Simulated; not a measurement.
# Cr2O6Pb2, PBE +U: a self-consistent calculation at fixed positions

Program: an electronic-structure code (development build), plane waves with its own PAW datasets. The cell is a known structure type with other elements put in, at an estimated volume. It was generated, and needn't be a real material.

## Input

Lengths are in Å, energies in eV and positions fractional. Keys for the starting density, mixing and convergence are left out.

```yaml
crystal:
  lattice:
    - [0.0, 3.94664641, 3.94664641]
    - [3.94664641, 0.0, 3.94664641]
    - [3.94664641, 3.94664641, 0.0]
  atoms:
    - { symbol: Cr, position: [0.0, 0.0, 0.0], spin: 3.0 }
    - { symbol: Cr, position: [0.5, 0.5, 0.5], spin: 3.0 }
    - { symbol: O, position: [0.75, 0.25, 0.25] }
    - { symbol: O, position: [0.25, 0.75, 0.75] }
    - { symbol: O, position: [0.25, 0.75, 0.25] }
    - { symbol: O, position: [0.75, 0.25, 0.75] }
    - { symbol: O, position: [0.25, 0.25, 0.75] }
    - { symbol: O, position: [0.75, 0.75, 0.25] }
    - { symbol: Pb, position: [0.25, 0.25, 0.25] }
    - { symbol: Pb, position: [0.75, 0.75, 0.75] }
kpoints:
  mp_grid: { grid: [4, 4, 4], shift: [0.0, 0.0, 0.0] }
magnetization:
  spin_polarized: true
scf:
  occupations: { method: fermi_dirac }
hamiltonian:
  pseudopotentials: { kind: paw }
  xc: pbe
  hubbard:
    sites: [{ species: Cr, l: d, u_eff: 6.07 }]
    projectors: all-electron-ortho-atomic
basis:
  ecutwfc: 420
```

## Result

- Free energy: -33964.1500 eV per cell, -3396.4150 eV per atom (its zero depends on the PAW datasets)
- Energy extrapolated to zero smearing: -33964.0698 eV per cell
- Valence electrons: 92
- k-points at the start of the run: 8
- Spin: collinear
- Total spin moment of the cell: about 4.1 μB

Electrons near each atom are the smooth valence density's integral over a sphere (radii in Å: Cr 1.40, O 0.95, Pb 1.40). The spheres may overlap, only waves up to 11 Å⁻¹ are summed, and the values aren't ionic charges. The spin moments are the program's own, from other spheres that don't overlap.

| Atom | Electrons | Spin moment, μB |
|---|---|---|
| Cr 1 | 14.05 | 2.36 |
| Cr 2 | 14.05 | 2.36 |
| O 3 | 5.64 | -0.25 |
| O 4 | 5.64 | -0.25 |
| O 5 | 5.64 | -0.25 |
| O 6 | 5.64 | -0.25 |
| O 7 | 5.64 | -0.25 |
| O 8 | 5.64 | -0.25 |
| Pb 9 | 11.73 | -0.05 |
| Pb 10 | 11.73 | -0.05 |

Long-wave Fourier components of the smooth valence density, as its integral over the cell times exp(-iG·r), in electrons:

| h k l | d, Å | Re | Im |
|---|---|---|---|
| 0 1 1 | 3.947 | 12.9 | 0.00 |
| 1 0 1 | 3.947 | 12.9 | 0.00 |
| 1 1 0 | 3.947 | 12.9 | 0.00 |
| 1 2 1 | 2.791 | 22.7 | 0.00 |
| 2 1 1 | 2.791 | 22.7 | 0.00 |
| 0 1 -1 | 2.791 | 22.7 | 0.00 |
| 1 0 -1 | 2.791 | 22.7 | 0.00 |
| 1 1 2 | 2.791 | 22.7 | 0.00 |
| 1 -1 0 | 2.791 | 22.7 | 0.00 |
| 0 0 2 | 2.279 | -16.9 | 0.00 |
| 0 2 0 | 2.279 | -16.9 | 0.00 |
| 2 0 0 | 2.279 | -16.9 | 0.00 |
| 2 2 2 | 2.279 | -16.9 | 0.00 |
| 0 2 2 | 1.973 | 39.0 | 0.00 |

This state isn't known to be the ground state.
